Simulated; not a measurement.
# RbHgN3O5, r2SCAN: a self-consistent calculation at fixed positions

Program: an electronic-structure code (development build), plane waves with its own PAW datasets. The cell is a crystal's, with a point defect. It was generated, and needn't be a real material.

## Input

Lengths are in Å, energies in eV and positions fractional. Keys for the starting density, mixing and convergence are left out.

```yaml
crystal:
  lattice:
    - [5.397878, 0.056592, 0.113541]
    - [0.056592, 5.346279, 0.025495]
    - [0.113541, 0.025495, 5.516371]
  atoms:
    - { symbol: Rb, position: [0.998626, 0.000331, 0.00083] }
    - { symbol: Hg, position: [0.49872, 0.500568, 0.502307] }
    - { symbol: "N", position: [0.003219, 0.501481, 0.50519] }
    - { symbol: "N", position: [0.499141, 0.005632, 0.500597] }
    - { symbol: "N", position: [0.496534, 0.494548, 0.996368] }
    - { symbol: O, position: [0.998246, 0.238445, 0.49544] }
    - { symbol: O, position: [0.999981, 0.762239, 0.500735] }
    - { symbol: O, position: [0.497046, 0.001053, 0.239477] }
    - { symbol: O, position: [0.501016, 0.00554, 0.759313] }
    - { symbol: O, position: [0.758487, 0.495371, 0.000695] }
kpoints:
  mp_grid: { grid: [4, 4, 3], shift: [0.0, 0.5, 0.0] }
magnetization:
  spin_polarized: false
scf:
  occupations: { method: fermi_dirac }
  lower_state_search: "off"
hamiltonian:
  pseudopotentials: { kind: paw }
  xc: r2scan
basis:
  ecutwfc: 500
```

## Result

- Free energy: -21081.8841 eV per cell, -2108.1884 eV per atom (its zero depends on the PAW datasets)
- Energy extrapolated to zero smearing: -21081.6698 eV per cell
- Valence electrons: 74
- k-points at the start of the run: 24
- Spin: not polarised

Electrons near each atom are the smooth valence density's integral over a sphere (radii in Å: Rb 1.40, Hg 1.40, N 1.02, O 0.95). The spheres may overlap, only waves up to 11 Å⁻¹ are summed, and the values aren't ionic charges.

| Atom | Electrons |
|---|---|
| Rb 1 | 7.46 |
| Hg 2 | 18.43 |
| N 3 | 5.07 |
| N 4 | 4.93 |
| N 5 | 4.60 |
| O 6 | 5.55 |
| O 7 | 5.57 |
| O 8 | 5.51 |
| O 9 | 5.53 |
| O 10 | 5.60 |

Long-wave Fourier components of the smooth valence density, as its integral over the cell times exp(-iG·r), in electrons:

| h k l | d, Å | Re | Im |
|---|---|---|---|
| 0 0 1 | 5.513 | -19.2 | 0.33 |
| 1 0 0 | 5.394 | -14.3 | 5.13 |
| 0 1 0 | 5.345 | -8.32 | -0.61 |
| 1 0 1 | 3.938 | 6.35 | 4.75 |
| 0 1 1 | 3.854 | 11.4 | -0.71 |
| 1 1 0 | 3.837 | 7.49 | -4.20 |
| 0 1 -1 | 3.821 | 11.3 | 0.23 |
| 1 0 -1 | 3.778 | 6.28 | 5.32 |
| 1 -1 0 | 3.758 | 6.97 | -4.99 |
| 1 1 1 | 3.203 | -0.68 | -4.45 |
| 1 -1 1 | 3.138 | -0.32 | -4.40 |
| 1 1 -1 | 3.098 | 0.07 | -4.53 |
| 1 -1 -1 | 3.073 | -0.65 | -4.52 |
| 0 0 2 | 2.756 | 27.8 | -0.39 |

This state isn't known to be the ground state.
